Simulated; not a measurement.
# O, PBE: a self-consistent calculation at fixed positions

Program: an electronic-structure code (development build), plane waves with its own PAW datasets. The system is an isolated atom, molecule or cluster in a periodic box.

## Input

Lengths are in Å, energies in eV and positions fractional. Keys for the starting density, mixing and convergence are left out.

```yaml
crystal:
  lattice:
    - [6.272921, 0.0, 0.0]
    - [0.0, 7.7978, 0.0]
    - [0.0, 0.0, 7.338703]
  atoms:
    - { symbol: O, position: [0.64773, 0.114047, 0.278523] }
kpoints:
  mp_grid: { grid: [1, 1, 1], shift: [0.0, 0.0, 0.0] }
magnetization:
  spin_polarized: false
scf:
  occupations: { method: fermi_dirac }
  lower_state_search: "off"
hamiltonian:
  pseudopotentials: { kind: paw }
  xc: pbe
basis:
  ecutwfc: 420
```

## Result

- Free energy: -560.3361 eV per cell, -560.3361 eV per atom (its zero depends on the PAW datasets)
- Energy extrapolated to zero smearing: -560.1451 eV per cell
- Valence electrons: 6
- k-points at the start of the run: 1
- Spin: not polarised

Electrons near each atom are the smooth valence density's integral over a sphere (radii in Å: O 0.95). The spheres may overlap, only waves up to 11 Å⁻¹ are summed, and the values aren't ionic charges.

| Atom | Electrons |
|---|---|
| O 1 | 5.00 |

Long-wave Fourier components of the smooth valence density, as its integral over the cell times exp(-iG·r), in electrons:

| h k l | d, Å | Re | Im |
|---|---|---|---|
| 0 1 0 | 7.798 | 4.27 | -3.72 |
| 0 0 1 | 7.339 | -1.00 | -5.53 |
| 1 0 0 | 6.273 | -3.29 | 4.39 |
| 0 1 1 | 5.344 | -4.15 | -3.32 |
| 0 1 -1 | 5.344 | 2.72 | 4.56 |
| 1 1 0 | 4.888 | 0.38 | 5.18 |
| 1 -1 0 | 4.888 | -5.08 | 1.09 |
| 1 0 1 | 4.768 | 4.61 | 2.30 |
| 1 0 -1 | 4.768 | -3.51 | -3.78 |
| 1 1 1 | 4.068 | 4.73 | -1.22 |
| 1 1 -1 | 4.068 | -4.86 | -0.51 |
| 1 -1 1 | 4.068 | 1.86 | 4.52 |
| 1 -1 -1 | 4.068 | -0.16 | -4.88 |
| 0 2 0 | 3.899 | 0.66 | -4.75 |

This state isn't known to be the ground state.
